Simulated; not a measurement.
# Rb4Se4Be2, a composed functional: a self-consistent calculation at fixed positions

Program: an electronic-structure code (development build), plane waves with its own PAW datasets. The cell is a known structure type with other elements put in, at an estimated volume. It was generated, and needn't be a real material.

## Input

Lengths are in Å, energies in eV and positions fractional. Keys for the starting density, mixing and convergence are left out.

```yaml
crystal:
  lattice:
    - [0.0, 0.0, 6.563131]
    - [7.339845, 0.0, 0.0]
    - [3.669922, 6.844166, -3.281566]
  atoms:
    - { symbol: Rb, position: [0.14753, 0.19177, 0.29506] }
    - { symbol: Rb, position: [0.85247, 0.80823, 0.70494] }
    - { symbol: Rb, position: [0.35247, 0.48683, 0.70494] }
    - { symbol: Rb, position: [0.64753, 0.51317, 0.29506] }
    - { symbol: Se, position: [0.89752, 0.29268, 0.79504] }
    - { symbol: Se, position: [0.10248, 0.70732, 0.20496] }
    - { symbol: Se, position: [0.60248, 0.08772, 0.20496] }
    - { symbol: Se, position: [0.39752, 0.91228, 0.79504] }
    - { symbol: Be, position: [0.25, 0.0, 0.0] }
    - { symbol: Be, position: [0.75, 0.0, 0.0] }
kpoints:
  mp_grid: { grid: [3, 3, 3], shift: [0.0, 0.0, 0.5] }
magnetization:
  spin_polarized: false
scf:
  occupations: { method: gaussian, width: 0.1753 }
  lower_state_search: "off"
hamiltonian:
  pseudopotentials: { kind: paw }
  xc: { exchange: rpbe, correlation: pbe }
basis:
  ecutwfc: 420
```

## Result

- Free energy: -35193.2743 eV per cell, -3519.3274 eV per atom (its zero depends on the PAW datasets)
- Energy extrapolated to zero smearing: -35193.2743 eV per cell
- Valence electrons: 104
- k-points at the start of the run: 8
- Spin: not polarised

Electrons near each atom are the smooth valence density's integral over a sphere (radii in Å: Rb 1.40, Se 1.40, Be 1.31). The spheres may overlap, only waves up to 11 Å⁻¹ are summed, and the values aren't ionic charges.

| Atom | Electrons |
|---|---|
| Rb 1 | 7.47 |
| Rb 2 | 7.47 |
| Rb 3 | 7.47 |
| Rb 4 | 7.47 |
| Se 5 | 14.99 |
| Se 6 | 14.99 |
| Se 7 | 14.99 |
| Se 8 | 14.99 |
| Be 9 | 1.33 |
| Be 10 | 1.33 |

Long-wave Fourier components of the smooth valence density, as its integral over the cell times exp(-iG·r), in electrons:

| h k l | d, Å | Re | Im |
|---|---|---|---|
| 0 0 1 | 6.844 | 11.4 | 0.00 |
| 0 1 1 | 6.469 | 10.9 | 0.00 |
| 0 1 0 | 6.469 | 10.9 | 0.00 |
| 1 1 1 | 3.980 | 27.6 | 0.00 |
| 1 1 -1 | 3.980 | -27.6 | 0.00 |
| 1 -1 0 | 3.980 | -27.6 | 0.00 |
| 1 -1 -2 | 3.980 | 27.6 | 0.00 |
| 0 1 2 | 3.875 | 5.63 | 0.00 |
| 0 1 -1 | 3.875 | 5.63 | 0.00 |
| 0 2 1 | 3.670 | -43.6 | 0.00 |
| 0 0 2 | 3.422 | -55.2 | 0.00 |
| 2 0 -1 | 3.282 | 64.0 | 0.00 |
| 0 2 2 | 3.234 | -6.24 | 0.00 |
| 0 2 0 | 3.234 | -6.24 | 0.00 |

This state isn't known to be the ground state.
